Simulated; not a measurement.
# Mg4Hf4Eu4, r2SCAN: a self-consistent calculation at fixed positions

Program: an electronic-structure code (development build), plane waves with its own PAW datasets. The cell is a known structure type with other elements put in, at an estimated volume. It was generated, and needn't be a real material.

## Input

Lengths are in Å, energies in eV and positions fractional. Keys for the starting density, mixing and convergence are left out.

```yaml
crystal:
  lattice:
    - [7.826602, 0.0, 0.0]
    - [0.0, 4.57096, 0.0]
    - [0.0, 0.0, 8.993766]
  atoms:
    - { symbol: Mg, position: [0.1368, 0.25, 0.0623] }
    - { symbol: Mg, position: [0.3632, 0.75, 0.5623] }
    - { symbol: Mg, position: [0.6368, 0.25, 0.4377] }
    - { symbol: Mg, position: [0.8632, 0.75, 0.9377] }
    - { symbol: Hf, position: [0.2748, 0.25, 0.37819] }
    - { symbol: Hf, position: [0.2252, 0.75, 0.87819] }
    - { symbol: Hf, position: [0.7748, 0.25, 0.12181] }
    - { symbol: Hf, position: [0.7252, 0.75, 0.62181] }
    - { symbol: Eu, position: [0.0298, 0.25, 0.67711] }
    - { symbol: Eu, position: [0.4702, 0.75, 0.17711] }
    - { symbol: Eu, position: [0.5298, 0.25, 0.82289] }
    - { symbol: Eu, position: [0.9702, 0.75, 0.32289] }
kpoints:
  mp_grid: { grid: [3, 4, 2], shift: [0.5, 0.5, 0.0] }
magnetization:
  spin_polarized: false
scf:
  occupations: { method: fermi_dirac }
  lower_state_search: standard
hamiltonian:
  pseudopotentials: { kind: paw }
  xc: r2scan
basis:
  ecutwfc: 500
```

## Result

- Free energy: -105722.6413 eV per cell, -8810.2201 eV per atom (its zero depends on the PAW datasets)
- Energy extrapolated to zero smearing: -105722.2808 eV per cell
- Valence electrons: 212
- k-points at the start of the run: 8
- Spin: not polarised

Electrons near each atom are the smooth valence density's integral over a sphere (radii in Å: Mg 1.40, Hf 1.40, Eu 1.40). The spheres may overlap, only waves up to 11 Å⁻¹ are summed, and the values aren't ionic charges.

| Atom | Electrons |
|---|---|
| Mg 1 | 9.09 |
| Mg 2 | 9.09 |
| Mg 3 | 9.09 |
| Mg 4 | 9.09 |
| Hf 5 | 23.88 |
| Hf 6 | 23.88 |
| Hf 7 | 23.88 |
| Hf 8 | 23.88 |
| Eu 9 | 14.71 |
| Eu 10 | 14.71 |
| Eu 11 | 14.71 |
| Eu 12 | 14.71 |

Long-wave Fourier components of the smooth valence density, as its integral over the cell times exp(-iG·r), in electrons:

| h k l | d, Å | Re | Im |
|---|---|---|---|
| 1 0 1 | 5.904 | 7.16 | 0.00 |
| 1 0 -1 | 5.904 | 7.16 | 0.00 |
| 0 0 2 | 4.497 | -3.91 | 0.00 |
| 0 1 1 | 4.075 | -25.8 | 0.00 |
| 0 1 -1 | 4.075 | 25.8 | 0.00 |
| 2 0 0 | 3.913 | -37.3 | 0.00 |
| 1 0 2 | 3.899 | 55.2 | 0.00 |
| 1 0 -2 | 3.899 | -55.2 | 0.00 |
| 1 1 1 | 3.614 | 36.9 | 0.00 |
| 1 1 -1 | 3.614 | 36.9 | 0.00 |
| 1 -1 1 | 3.614 | -36.9 | 0.00 |
| 1 -1 -1 | 3.614 | -36.9 | 0.00 |
| 2 0 1 | 3.588 | 19.2 | 0.00 |
| 2 0 -1 | 3.588 | -19.2 | 0.00 |

This state isn't known to be the ground state.
